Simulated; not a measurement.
# Ca2In4P4, PBE: a self-consistent calculation at fixed positions

Program: an electronic-structure code (development build), plane waves with its own PAW datasets. The cell matches entry 2017323 of the Crystallography Open Database, at 1.030 times its volume per atom.

## Input

Lengths are in Å, energies in eV and positions fractional. Keys for the starting density, mixing and convergence are left out.

```yaml
crystal:
  lattice:
    - [2.031239, 3.518205, 0.0]
    - [-2.031239, 3.518205, 0.0]
    - [0.0, 0.0, 17.583196]
  atoms:
    - { symbol: Ca, position: [0.0, 0.0, 0.5] }
    - { symbol: Ca, position: [0.0, 0.0, 0.0] }
    - { symbol: In, position: [0.6667, 0.6666, 0.32934] }
    - { symbol: In, position: [0.3334, 0.3333, 0.82934] }
    - { symbol: In, position: [0.6667, 0.6666, 0.17066] }
    - { symbol: In, position: [0.3333, 0.3333, 0.67066] }
    - { symbol: P, position: [0.3333, 0.3334, 0.39679] }
    - { symbol: P, position: [0.6666, 0.6667, 0.89679] }
    - { symbol: P, position: [0.3333, 0.3334, 0.10321] }
    - { symbol: P, position: [0.6667, 0.6667, 0.60321] }
kpoints:
  mp_grid: { grid: [5, 5, 1], shift: [0.0, 0.0, 0.5] }
magnetization:
  spin_polarized: false
scf:
  occupations: { method: fermi_dirac }
  lower_state_search: "off"
hamiltonian:
  pseudopotentials: { kind: paw }
  xc: pbe
basis:
  ecutwfc: 420
```

## Result

- Free energy: -29053.9384 eV per cell, -2905.3938 eV per atom (its zero depends on the PAW datasets)
- Energy extrapolated to zero smearing: -29053.9382 eV per cell
- Valence electrons: 92
- k-points at the start of the run: 9
- Spin: not polarised

Electrons near each atom are the smooth valence density's integral over a sphere (radii in Å: Ca 1.40, In 1.40, P 1.39). The spheres may overlap, only waves up to 11 Å⁻¹ are summed, and the values aren't ionic charges.

| Atom | Electrons |
|---|---|
| Ca 1 | 8.44 |
| Ca 2 | 8.44 |
| In 3 | 11.49 |
| In 4 | 11.49 |
| In 5 | 11.49 |
| In 6 | 11.49 |
| P 7 | 4.54 |
| P 8 | 4.54 |
| P 9 | 4.54 |
| P 10 | 4.54 |

Long-wave Fourier components of the smooth valence density, as its integral over the cell times exp(-iG·r), in electrons:

| h k l | d, Å | Re | Im |
|---|---|---|---|
| 0 0 2 | 8.792 | -3.04 | 0.00 |
| 0 0 4 | 4.396 | -12.3 | 0.00 |
| 0 1 0 | 3.518 | -9.58 | 0.00 |
| 1 0 0 | 3.518 | -9.57 | 0.00 |
| 1 1 0 | 3.518 | -9.57 | 0.00 |
| 0 1 1 | 3.450 | 20.7 | 0.01 |
| 0 1 -1 | 3.450 | -20.7 | -0.01 |
| 1 0 1 | 3.450 | 20.7 | 0.00 |
| 1 0 -1 | 3.450 | -20.7 | 0.01 |
| 1 1 1 | 3.450 | -20.7 | 0.00 |
| 1 1 -1 | 3.450 | 20.7 | 0.01 |
| 0 1 2 | 3.266 | 19.6 | 0.00 |
| 0 1 -2 | 3.266 | 19.6 | 0.00 |
| 1 0 2 | 3.266 | 19.6 | -0.01 |

This state isn't known to be the ground state.
